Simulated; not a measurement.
# MgH3K, r2SCAN: a self-consistent calculation at fixed positions

Program: an electronic-structure code (development build), plane waves with its own PAW datasets. The cell is a crystal's, with a point defect. It was generated, and needn't be a real material.

## Input

Lengths are in Å, energies in eV and positions fractional. Keys for the starting density, mixing and convergence are left out.

```yaml
crystal:
  lattice:
    - [4.01405, -0.007683, 0.017217]
    - [-0.007683, 4.012989, 0.024118]
    - [0.017217, 0.024118, 4.009137]
  atoms:
    - { symbol: Mg, position: [0.949208, 0.546365, 0.502896] }
    - { symbol: H, position: [0.44951, 0.032726, 0.439876] }
    - { symbol: H, position: [0.499702, 0.485744, 0.024734] }
    - { symbol: H, position: [0.518635, 0.50622, 0.478547] }
    - { symbol: K, position: [0.00757, 0.056904, 0.010581] }
kpoints:
  mp_grid: { grid: [5, 5, 5], shift: [0.5, 0.5, 0.0] }
magnetization:
  spin_polarized: false
scf:
  occupations: { method: fermi_dirac }
  lower_state_search: "off"
hamiltonian:
  pseudopotentials: { kind: paw }
  xc: r2scan
basis:
  ecutwfc: 500
```

## Result

- Free energy: -3512.2049 eV per cell, -702.4410 eV per atom (its zero depends on the PAW datasets)
- Energy extrapolated to zero smearing: -3512.1883 eV per cell
- Valence electrons: 22
- k-points at the start of the run: 63
- Spin: not polarised

Electrons near each atom are the smooth valence density's integral over a sphere (radii in Å: Mg 1.40, H 0.66, K 1.40). The spheres may overlap, only waves up to 11 Å⁻¹ are summed, and the values aren't ionic charges.

| Atom | Electrons |
|---|---|
| Mg 1 | 8.90 |
| H 2 | 0.56 |
| H 3 | 0.56 |
| H 4 | 0.58 |
| K 5 | 7.96 |

Long-wave Fourier components of the smooth valence density, as its integral over the cell times exp(-iG·r), in electrons:

| h k l | d, Å | Re | Im |
|---|---|---|---|
| 1 0 0 | 4.014 | 11.0 | 2.00 |
| 0 1 0 | 4.013 | -2.60 | -0.11 |
| 0 0 1 | 4.009 | -2.49 | -0.81 |
| 0 1 1 | 2.853 | 10.2 | -4.13 |
| 1 0 1 | 2.849 | -1.28 | -2.06 |
| 1 -1 0 | 2.843 | -0.30 | -3.02 |
| 1 1 0 | 2.832 | -1.80 | -2.30 |
| 1 0 -1 | 2.824 | -1.06 | -2.48 |
| 0 1 -1 | 2.819 | 10.5 | -3.09 |
| 1 1 1 | 2.329 | 10.1 | -1.35 |
| 1 -1 -1 | 2.322 | 9.14 | 5.37 |
| 1 -1 1 | 2.317 | 9.17 | 4.75 |
| 1 1 -1 | 2.297 | 10.3 | -0.74 |
| 2 0 0 | 2.007 | 8.62 | 3.25 |

This state isn't known to be the ground state.
